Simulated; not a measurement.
# Sr2MnO4, r2SCAN: a self-consistent calculation at fixed positions

Program: an electronic-structure code (development build), plane waves with its own PAW datasets. The cell is strained, with displaced atoms. It was generated, and needn't be a real material. It carries a charge of +1 e.

## Input

Lengths are in Å, energies in eV and positions fractional. Keys for the starting density, mixing and convergence are left out.

```yaml
crystal:
  lattice:
    - [0.007731, 3.671091, -0.002371]
    - [3.674211, 0.007731, 0.006081]
    - [1.830938, 1.843323, -6.050887]
  atoms:
    - { symbol: Sr, position: [0.330649, 0.338505, 0.302156] }
    - { symbol: Sr, position: [0.641085, 0.640409, 0.704676] }
    - { symbol: Mn, position: [0.058006, 0.985777, 0.015521] }
    - { symbol: O, position: [0.49099, 0.05512, 0.021234] }
    - { symbol: O, position: [0.958871, 0.475823, 0.023905] }
    - { symbol: O, position: [0.170979, 0.178919, 0.703232] }
    - { symbol: O, position: [0.906281, 0.827539, 0.324455] }
kpoints:
  mp_grid: { grid: [5, 5, 3], shift: [0.5, 0.5, 0.0] }
magnetization:
  spin_polarized: false
scf:
  occupations: { method: fermi_dirac }
  lower_state_search: "off"
hamiltonian:
  pseudopotentials: { kind: paw }
  xc: r2scan
total_charge: 1
basis:
  ecutwfc: 500
```

## Result

- Free energy: -13305.6621 eV per cell, -1900.8089 eV per atom (its zero depends on the PAW datasets)
- Energy extrapolated to zero smearing: -13305.5396 eV per cell
- Valence electrons: 58
- k-points at the start of the run: 38
- Spin: not polarised

Electrons near each atom are the smooth valence density's integral over a sphere (radii in Å: Sr 1.40, Mn 1.40, O 0.95). The spheres may overlap, only waves up to 11 Å⁻¹ are summed, and the values aren't ionic charges.

| Atom | Electrons |
|---|---|
| Sr 1 | 8.24 |
| Sr 2 | 8.15 |
| Mn 3 | 16.59 |
| O 4 | 5.82 |
| O 5 | 5.73 |
| O 6 | 5.66 |
| O 7 | 5.71 |

Long-wave Fourier components of the smooth valence density, as the integral over the cell of the density times exp(-iG·r), in electrons:

| h k l | d, Å | Re | Im |
|---|---|---|---|
| 0 0 1 | 6.053 | 15.4 | -2.43 |
| 0 1 0 | 3.519 | 8.69 | -1.93 |
| 1 0 1 | 3.514 | 7.12 | -5.92 |
| 0 1 1 | 3.513 | 10.3 | -3.32 |
| 1 0 0 | 3.512 | 10.5 | -5.18 |
| 0 0 2 | 3.026 | 4.27 | -2.98 |
| 0 1 -1 | 2.721 | 8.83 | -0.25 |
| 1 0 2 | 2.717 | 8.16 | -0.65 |
| 1 0 -1 | 2.714 | 8.92 | 0.41 |
| 0 1 2 | 2.712 | 8.65 | -1.06 |
| 1 1 1 | 2.602 | 16.4 | -4.59 |
| 1 -1 0 | 2.591 | 15.9 | -7.67 |
| 1 1 0 | 2.392 | -3.60 | -2.48 |
| 1 1 2 | 2.390 | -3.57 | -1.38 |

This state isn't known to be the ground state. Spin polarisation was switched off, and a magnetic state may lie much lower.
